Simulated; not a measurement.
# Nb2Cr4, a composed functional: a self-consistent calculation at fixed positions

Program: an electronic-structure code (development build), plane waves with its own PAW datasets. The cell is strained, with displaced atoms. It was generated, and needn't be a real material.

## Input

Lengths are in Å, energies in eV and positions fractional. Keys for the starting density, mixing and convergence are left out.

```yaml
crystal:
  lattice:
    - [0.077272, 3.42, 3.395444]
    - [3.431151, 0.040633, 3.432083]
    - [3.413608, 3.439096, 0.058176]
  atoms:
    - { symbol: Nb, position: [0.996147, 0.996536, 0.993972] }
    - { symbol: Nb, position: [0.259858, 0.254132, 0.22962] }
    - { symbol: Cr, position: [0.60741, 0.609846, 0.642331] }
    - { symbol: Cr, position: [0.113212, 0.623235, 0.635172] }
    - { symbol: Cr, position: [0.645715, 0.622146, 0.115064] }
    - { symbol: Cr, position: [0.61893, 0.113301, 0.612003] }
kpoints:
  mp_grid: { grid: [5, 5, 5], shift: [0.0, 0.0, 0.0] }
magnetization:
  spin_polarized: true
scf:
  occupations: { method: fermi_dirac }
hamiltonian:
  pseudopotentials: { kind: paw }
  xc:
    exchange: { pbe: { weight: 1.0, kappa: 0.785, mu: 0.2652 } }
    correlation: { lda: 1.0 }
basis:
  ecutwfc: 420
```

## Result

- Free energy: -22919.9709 eV per cell, -3819.9951 eV per atom (its zero depends on the PAW datasets)
- Energy extrapolated to zero smearing: -22919.8619 eV per cell
- Valence electrons: 82
- k-points at the start of the run: 63
- Spin: collinear, with every site's spin moment under 0.01 μB

Electrons near each atom are the smooth valence density's integral over a sphere (radii in Å: Nb 1.40, Cr 1.40). The spheres may overlap, only waves up to 11 Å⁻¹ are summed, and the values aren't ionic charges.

| Atom | Electrons |
|---|---|
| Nb 1 | 11.60 |
| Nb 2 | 11.60 |
| Cr 3 | 14.18 |
| Cr 4 | 14.24 |
| Cr 5 | 14.23 |
| Cr 6 | 14.18 |

Long-wave Fourier components of the smooth valence density, as its integral over the cell times exp(-iG·r), in electrons:

| h k l | d, Å | Re | Im |
|---|---|---|---|
| 1 1 1 | 3.985 | -6.54 | -6.46 |
| 0 1 0 | 3.922 | -7.40 | 6.57 |
| 0 0 1 | 3.895 | -4.40 | 8.31 |
| 1 0 0 | 3.866 | -6.79 | 7.34 |
| 1 0 1 | 3.409 | 1.85 | 0.01 |
| 1 1 0 | 3.384 | -1.05 | 1.22 |
| 0 1 1 | 3.382 | -3.07 | -0.47 |
| 1 2 1 | 2.426 | 10.8 | -3.04 |
| 1 1 2 | 2.422 | 9.92 | 3.31 |
| 2 1 1 | 2.409 | 10.1 | -1.58 |
| 0 1 -1 | 2.394 | 9.90 | 1.77 |
| 1 -1 0 | 2.380 | 9.98 | -1.44 |
| 1 0 -1 | 2.359 | 9.83 | 0.78 |
| 2 1 2 | 2.071 | 12.8 | -14.7 |

This state isn't known to be the ground state.
